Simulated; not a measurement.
# Eu2As2Mn2F2, a composed functional: a self-consistent calculation at fixed positions

Program: an electronic-structure code (development build), plane waves with its own PAW datasets. The cell is strained, with displaced atoms. It was generated, and needn't be a real material.

## Input

Lengths are in Å, energies in eV and positions fractional. Keys for the starting density, mixing and convergence are left out.

```yaml
crystal:
  lattice:
    - [4.178111, 0.003085, -0.012755]
    - [0.003085, 4.289156, 0.047381]
    - [-0.028108, 0.104408, 9.163656]
  atoms:
    - { symbol: Eu, position: [0.501416, 0.013947, 0.346268] }
    - { symbol: Eu, position: [0.004772, 0.490239, 0.655243] }
    - { symbol: As, position: [0.018196, 0.525696, 0.169115] }
    - { symbol: As, position: [0.488454, 0.007035, 0.83524] }
    - { symbol: Mn, position: [0.012014, 0.005642, 0.993891] }
    - { symbol: Mn, position: [0.500081, 0.496764, 0.99422] }
    - { symbol: F, position: [0.495281, 0.480655, 0.491622] }
    - { symbol: F, position: [0.991163, 0.010982, 0.498278] }
kpoints:
  mp_grid: { grid: [4, 4, 2], shift: [0.5, 0.5, 0.0] }
magnetization:
  spin_polarized: false
scf:
  occupations: { method: fermi_dirac }
  lower_state_search: "off"
hamiltonian:
  pseudopotentials: { kind: paw }
  xc:
    exchange: { pbe: { weight: 1.0, kappa: 0.913, mu: 0.1125 } }
    correlation: pbe
basis:
  ecutwfc: 420
```

## Result

- Free energy: -36190.7716 eV per cell, -4523.8465 eV per atom (its zero depends on the PAW datasets)
- Energy extrapolated to zero smearing: -36189.7331 eV per cell
- Valence electrons: 108
- k-points at the start of the run: 16
- Spin: not polarised

Electrons near each atom are the smooth valence density's integral over a sphere (radii in Å: Eu 1.40, As 1.40, Mn 1.40, F 0.96). The spheres may overlap, only waves up to 11 Å⁻¹ are summed, and the values aren't ionic charges.

| Atom | Electrons |
|---|---|
| Eu 1 | 14.63 |
| Eu 2 | 14.62 |
| As 3 | 14.00 |
| As 4 | 14.09 |
| Mn 5 | 14.24 |
| Mn 6 | 14.22 |
| F 7 | 6.68 |
| F 8 | 6.68 |

Long-wave Fourier components of the smooth valence density, as its integral over the cell times exp(-iG·r), in electrons:

| h k l | d, Å | Re | Im |
|---|---|---|---|
| 0 0 1 | 9.162 | 11.7 | 0.53 |
| 0 0 2 | 4.581 | 15.9 | 3.13 |
| 0 1 0 | 4.288 | 0.15 | -2.33 |
| 1 0 0 | 4.178 | -0.09 | -3.28 |
| 0 1 1 | 3.918 | 2.04 | 3.20 |
| 0 1 -1 | 3.851 | -1.59 | 1.04 |
| 1 0 -1 | 3.810 | -0.20 | -1.42 |
| 1 0 1 | 3.793 | -0.26 | -2.54 |
| 0 1 2 | 3.166 | 2.86 | 34.3 |
| 1 0 -2 | 3.096 | -0.03 | 36.8 |
| 0 1 -2 | 3.096 | -1.51 | -37.3 |
| 1 0 2 | 3.078 | -1.27 | -35.8 |
| 0 0 3 | 3.054 | 8.60 | 1.86 |
| 1 1 0 | 2.995 | -7.45 | 2.90 |

This state isn't known to be the ground state.
